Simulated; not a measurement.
# H2Nd, PBE: a self-consistent calculation at fixed positions

Program: an electronic-structure code (development build), plane waves with its own PAW datasets. The cell is a crystal's, with a point defect. It was generated, and needn't be a real material.

## Input

Lengths are in Å, energies in eV and positions fractional. Keys for the starting density, mixing and convergence are left out.

```yaml
crystal:
  lattice:
    - [0.012235, 2.673078, 2.697363]
    - [2.72808, 0.00586, 2.703738]
    - [2.714877, 2.66625, 0.019063]
  atoms:
    - { symbol: H, position: [0.042911, 0.046413, 0.965933] }
    - { symbol: H, position: [0.276098, 0.187863, 0.159557] }
    - { symbol: Nd, position: [0.812315, 0.794278, 0.657756] }
kpoints:
  mp_grid: { grid: [6, 6, 6], shift: [0.0, 0.0, 0.5] }
magnetization:
  spin_polarized: false
scf:
  occupations: { method: fermi_dirac }
  lower_state_search: "off"
hamiltonian:
  pseudopotentials: { kind: paw }
  xc: pbe
basis:
  ecutwfc: 420
```

## Result

- Free energy: -7362.2188 eV per cell, -2454.0729 eV per atom (its zero depends on the PAW datasets)
- Energy extrapolated to zero smearing: -7361.9383 eV per cell
- Valence electrons: 16
- k-points at the start of the run: 108
- Spin: not polarised

Electrons near each atom are the smooth valence density's integral over a sphere (radii in Å: H 0.66, Nd 1.40). The spheres may overlap, only waves up to 11 Å⁻¹ are summed, and the values aren't ionic charges.

| Atom | Electrons |
|---|---|
| H 1 | 0.68 |
| H 2 | 0.61 |
| Nd 3 | 11.55 |

Long-wave Fourier components of the smooth valence density, as its integral over the cell times exp(-iG·r), in electrons:

| h k l | d, Å | Re | Im |
|---|---|---|---|
| 1 1 1 | 3.121 | -0.47 | -6.55 |
| 0 1 0 | 3.112 | 2.91 | 5.71 |
| 1 0 0 | 3.103 | 3.21 | 5.40 |
| 0 0 1 | 3.092 | -2.61 | 5.20 |
| 0 1 1 | 2.715 | -5.15 | -2.30 |
| 1 1 0 | 2.691 | -4.48 | 2.98 |
| 1 0 1 | 2.667 | -5.40 | -1.32 |
| 1 2 1 | 1.920 | 3.22 | -0.92 |
| 1 -1 0 | 1.903 | 3.57 | -0.52 |
| 1 0 -1 | 1.902 | 2.28 | -2.78 |
| 1 1 2 | 1.902 | 3.02 | 1.67 |
| 2 1 1 | 1.899 | 3.18 | -1.30 |
| 0 1 -1 | 1.890 | 2.57 | -2.35 |
| 1 2 2 | 1.638 | 0.23 | 1.52 |

This state isn't known to be the ground state.
